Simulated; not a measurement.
# RhP2Mn2, a composed functional: a self-consistent calculation at fixed positions

Program: an electronic-structure code (development build), plane waves with its own PAW datasets. The cell is a known structure type with other elements put in, at an estimated volume. It was generated, and needn't be a real material.

## Input

Lengths are in Å, energies in eV and positions fractional. Keys for the starting density, mixing and convergence are left out.

```yaml
crystal:
  lattice:
    - [0.0, 3.626956, 0.0]
    - [3.626956, 0.0, 0.0]
    - [1.813478, 1.813478, -5.867187]
  atoms:
    - { symbol: Rh, position: [0.0, 0.0, 0.0] }
    - { symbol: P, position: [0.357, 0.357, 0.286] }
    - { symbol: P, position: [0.643, 0.643, 0.714] }
    - { symbol: Mn, position: [0.75, 0.25, 0.5] }
    - { symbol: Mn, position: [0.25, 0.75, 0.5] }
kpoints:
  mp_grid: { grid: [5, 5, 3], shift: [0.5, 0.5, 0.0] }
magnetization:
  spin_polarized: false
scf:
  occupations: { method: cold, width: 0.1224 }
  lower_state_search: "off"
hamiltonian:
  pseudopotentials: { kind: paw }
  xc: { exchange: rpbe, correlation: none }
basis:
  ecutwfc: 420
```

## Result

- Free energy: -15573.6358 eV per cell, -3114.7272 eV per atom (its zero depends on the PAW datasets)
- Energy extrapolated to zero smearing: -15573.6368 eV per cell
- Valence electrons: 57
- k-points at the start of the run: 24
- Spin: not polarised

Electrons near each atom are the smooth valence density's integral over a sphere (radii in Å: Rh 1.40, P 1.39, Mn 1.40). The spheres may overlap, only waves up to 11 Å⁻¹ are summed, and the values aren't ionic charges.

| Atom | Electrons |
|---|---|
| Rh 1 | 15.74 |
| P 2 | 5.10 |
| P 3 | 5.10 |
| Mn 4 | 15.37 |
| Mn 5 | 15.37 |

Long-wave Fourier components of the smooth valence density, as its integral over the cell times exp(-iG·r), in electrons:

| h k l | d, Å | Re | Im |
|---|---|---|---|
| 0 0 1 | 5.867 | -13.8 | 0.00 |
| 0 1 0 | 3.465 | 9.04 | 0.00 |
| 0 1 1 | 3.465 | 9.04 | 0.00 |
| 1 0 0 | 3.465 | 9.04 | 0.00 |
| 1 0 1 | 3.465 | 9.04 | 0.00 |
| 0 0 2 | 2.934 | 28.2 | 0.00 |
| 0 1 2 | 2.659 | 12.1 | 0.00 |
| 0 1 -1 | 2.659 | 12.1 | 0.00 |
| 1 0 2 | 2.659 | 12.1 | 0.00 |
| 1 0 -1 | 2.659 | 12.1 | 0.00 |
| 1 1 1 | 2.565 | -7.15 | 0.00 |
| 1 -1 0 | 2.565 | -7.15 | 0.00 |
| 1 1 0 | 2.350 | 25.3 | 0.00 |
| 1 1 2 | 2.350 | 25.3 | 0.00 |

This state isn't known to be the ground state.
